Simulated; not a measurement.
# SrCl2Ag2, Hartree-Fock: a self-consistent calculation at fixed positions

Program: an electronic-structure code (development build), plane waves with its own PAW datasets. The cell is a known structure type with other elements put in, at an estimated volume. It was generated, and needn't be a real material.

## Input

Lengths are in Å, energies in eV and positions fractional. Keys for the starting density, mixing and convergence are left out.

```yaml
crystal:
  lattice:
    - [0.0, 4.688098, 0.0]
    - [4.688098, 0.0, 0.0]
    - [2.344049, 2.344049, -5.887729]
  atoms:
    - { symbol: Sr, position: [0.0, 0.0, 0.0] }
    - { symbol: Cl, position: [0.381, 0.381, 0.238] }
    - { symbol: Cl, position: [0.619, 0.619, 0.762] }
    - { symbol: Ag, position: [0.75, 0.25, 0.5] }
    - { symbol: Ag, position: [0.25, 0.75, 0.5] }
kpoints:
  mp_grid: { grid: [3, 3, 2], shift: [0, 0, 0] }
magnetization:
  spin_polarized: false
scf:
  occupations: { method: fermi_dirac }
hamiltonian:
  pseudopotentials: { kind: paw }
  xc: hf
basis:
  ecutwfc: 420
```

## Result

The hybrid ran on the mesh above. Its free energy and density were then corrected to a 4×4×3 mesh, by adding the change that a PBE run showed between the two meshes.

- Free energy: -20701.0427 eV per cell, -4140.2085 eV per atom (its zero depends on the PAW datasets)
- Valence electrons: 62
- k-points at the start of the run: 8
- Spin: not polarised

Electrons near each atom are the smooth valence density's integral over a sphere (radii in Å: Sr 1.40, Cl 1.28, Ag 1.40). The spheres may overlap, only waves up to 11 Å⁻¹ are summed, and the values aren't ionic charges.

| Atom | Electrons |
|---|---|
| Sr 1 | 7.84 |
| Cl 2 | 6.31 |
| Cl 3 | 6.31 |
| Ag 4 | 17.94 |
| Ag 5 | 17.94 |

Long-wave Fourier components of the smooth valence density, as its integral over the cell times exp(-iG·r), in electrons:

| h k l | d, Å | Re | Im |
|---|---|---|---|
| 0 0 1 | 5.888 | -25.5 | 0.00 |
| 0 1 0 | 4.356 | -1.20 | 0.00 |
| 0 1 1 | 4.356 | -1.22 | 0.00 |
| 1 0 0 | 4.356 | -1.20 | 0.00 |
| 1 0 1 | 4.356 | -1.22 | 0.00 |
| 1 1 1 | 3.315 | -13.8 | 0.00 |
| 1 -1 0 | 3.315 | -13.9 | 0.00 |
| 0 1 2 | 3.010 | 8.91 | 0.00 |
| 0 1 -1 | 3.010 | 8.91 | 0.00 |
| 1 0 2 | 3.010 | 8.91 | 0.00 |
| 1 0 -1 | 3.010 | 8.91 | 0.00 |
| 0 0 2 | 2.944 | 22.6 | 0.00 |
| 1 1 0 | 2.889 | 29.7 | 0.00 |
| 1 1 2 | 2.889 | 29.7 | 0.00 |

This state isn't known to be the ground state.
